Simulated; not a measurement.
# Cl6Cs2Nb2, BLYP with spin-orbit coupling: a self-consistent calculation at fixed positions

Program: an electronic-structure code (development build), plane waves with its own PAW datasets. The cell is a known structure type with other elements put in, at an estimated volume. It was generated, and needn't be a real material.

## Input

Lengths are in Å, energies in eV and positions fractional. Keys for the starting density, mixing and convergence are left out.

```yaml
crystal:
  lattice:
    - [3.660785, 6.340661, 0.0]
    - [-3.660785, 6.340661, 0.0]
    - [0.0, 0.0, 6.101138]
  atoms:
    - { symbol: Cl, position: [0.159, 0.159, 0.25] }
    - { symbol: Cl, position: [0.841, 0.318, 0.75] }
    - { symbol: Cl, position: [0.682, 0.159, 0.25] }
    - { symbol: Cl, position: [0.841, 0.841, 0.75] }
    - { symbol: Cl, position: [0.159, 0.682, 0.25] }
    - { symbol: Cl, position: [0.318, 0.841, 0.75] }
    - { symbol: Cs, position: [0.3333, 0.3334, 0.75] }
    - { symbol: Cs, position: [0.6666, 0.6667, 0.25] }
    - { symbol: Nb, position: [0.0, 0.0, 0.0] }
    - { symbol: Nb, position: [0.0, 0.0, 0.5] }
kpoints:
  mp_grid: { grid: [3, 3, 3], shift: [0.0, 0.0, 0.0] }
magnetization:
  noncollinear: true
  spin_orbit: true
scf:
  occupations: { method: cold, width: 0.0982 }
hamiltonian:
  pseudopotentials: { kind: paw_fr }
  xc: blyp
basis:
  ecutwfc: 420
```

## Result

- Free energy: -27040.1364 eV per cell, -2704.0136 eV per atom (its zero depends on the PAW datasets)
- Energy extrapolated to zero smearing: -27040.1236 eV per cell
- Valence electrons: 86
- k-points at the start of the run: 8
- Spin: spinor wavefunctions, with every site's spin moment under 0.01 μB

Electrons near each atom are the smooth valence density's integral over a sphere (radii in Å: Cl 1.28, Cs 1.40, Nb 1.40). The spheres may overlap, only waves up to 11 Å⁻¹ are summed, and the values aren't ionic charges.

| Atom | Electrons |
|---|---|
| Cl 1 | 6.31 |
| Cl 2 | 6.31 |
| Cl 3 | 6.31 |
| Cl 4 | 6.31 |
| Cl 5 | 6.31 |
| Cl 6 | 6.31 |
| Cs 7 | 6.68 |
| Cs 8 | 6.68 |
| Nb 9 | 11.39 |
| Nb 10 | 11.39 |

Long-wave Fourier components of the smooth valence density, as its integral over the cell times exp(-iG·r), in electrons:

| h k l | d, Å | Re | Im |
|---|---|---|---|
| 0 1 0 | 6.341 | 23.2 | 0.00 |
| 1 0 0 | 6.341 | 23.2 | 0.00 |
| 1 1 0 | 6.341 | 23.2 | 0.00 |
| 0 1 1 | 4.396 | 0.99 | 0.00 |
| 0 1 -1 | 4.396 | -0.99 | 0.00 |
| 1 0 1 | 4.396 | 0.99 | 0.00 |
| 1 0 -1 | 4.396 | -0.99 | 0.00 |
| 1 1 1 | 4.396 | -0.99 | 0.00 |
| 1 1 -1 | 4.396 | 0.99 | 0.00 |
| 1 -1 0 | 3.661 | 16.0 | 0.01 |
| 1 2 0 | 3.661 | 16.0 | 0.00 |
| 2 1 0 | 3.661 | 16.0 | 0.00 |
| 0 2 0 | 3.170 | -0.10 | 0.00 |
| 2 0 0 | 3.170 | -0.10 | 0.00 |

A later search on this cell and these settings reached a state 111 meV per atom lower, so the state above isn't the ground state.
